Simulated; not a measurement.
# TeZn, a composed functional: a self-consistent calculation at fixed positions

Program: an electronic-structure code (development build), plane waves with its own PAW datasets. The cell is strained, with displaced atoms. It was generated, and needn't be a real material.

## Input

Lengths are in Å, energies in eV and positions fractional. Keys for the starting density, mixing and convergence are left out.

```yaml
crystal:
  lattice:
    - [-0.004715, 3.027496, 3.045914]
    - [3.014412, -0.003286, 3.044484]
    - [3.020286, 3.03194, -0.00916]
  atoms:
    - { symbol: Te, position: [0.953253, 0.005555, 0.002864] }
    - { symbol: Zn, position: [0.302761, 0.241466, 0.199043] }
kpoints:
  mp_grid: { grid: [5, 5, 5], shift: [0.0, 0.0, 0.5] }
magnetization:
  spin_polarized: false
scf:
  occupations: { method: fermi_dirac }
  lower_state_search: "off"
hamiltonian:
  pseudopotentials: { kind: paw }
  xc: { exchange: { b88: 0.38, pbe: 0.62 }, correlation: pbe }
basis:
  ecutwfc: 420
```

## Result

- Free energy: -10310.9507 eV per cell, -5155.4754 eV per atom (its zero depends on the PAW datasets)
- Energy extrapolated to zero smearing: -10310.9507 eV per cell
- Valence electrons: 28
- k-points at the start of the run: 63
- Spin: not polarised

Electrons near each atom are the smooth valence density's integral over a sphere (radii in Å: Te 1.40, Zn 1.40). The spheres may overlap, only waves up to 11 Å⁻¹ are summed, and the values aren't ionic charges.

| Atom | Electrons |
|---|---|
| Te 1 | 14.30 |
| Zn 2 | 11.38 |

Long-wave Fourier components of the smooth valence density, as the integral over the cell of the density times exp(-iG·r), in electrons:

| h k l | d, Å | Re | Im |
|---|---|---|---|
| 0 0 1 | 3.510 | 13.5 | -8.82 |
| 1 0 0 | 3.503 | 7.26 | -5.49 |
| 0 1 0 | 3.501 | 11.1 | -9.44 |
| 1 1 1 | 3.496 | 9.94 | 11.6 |
| 1 1 0 | 3.050 | 1.08 | 4.78 |
| 1 0 1 | 3.031 | 0.68 | 2.70 |
| 0 1 1 | 3.020 | 1.60 | -3.59 |
| 0 1 -1 | 2.153 | 13.1 | -1.91 |
| 1 0 -1 | 2.150 | 11.6 | -2.13 |
| 2 1 1 | 2.147 | 12.1 | 1.36 |
| 1 2 1 | 2.142 | 13.1 | 1.98 |
| 1 1 2 | 2.140 | 12.7 | 3.85 |
| 1 -1 0 | 2.139 | 12.3 | -0.46 |
| 1 1 -1 | 1.839 | 1.69 | -3.40 |

This state isn't known to be the ground state.
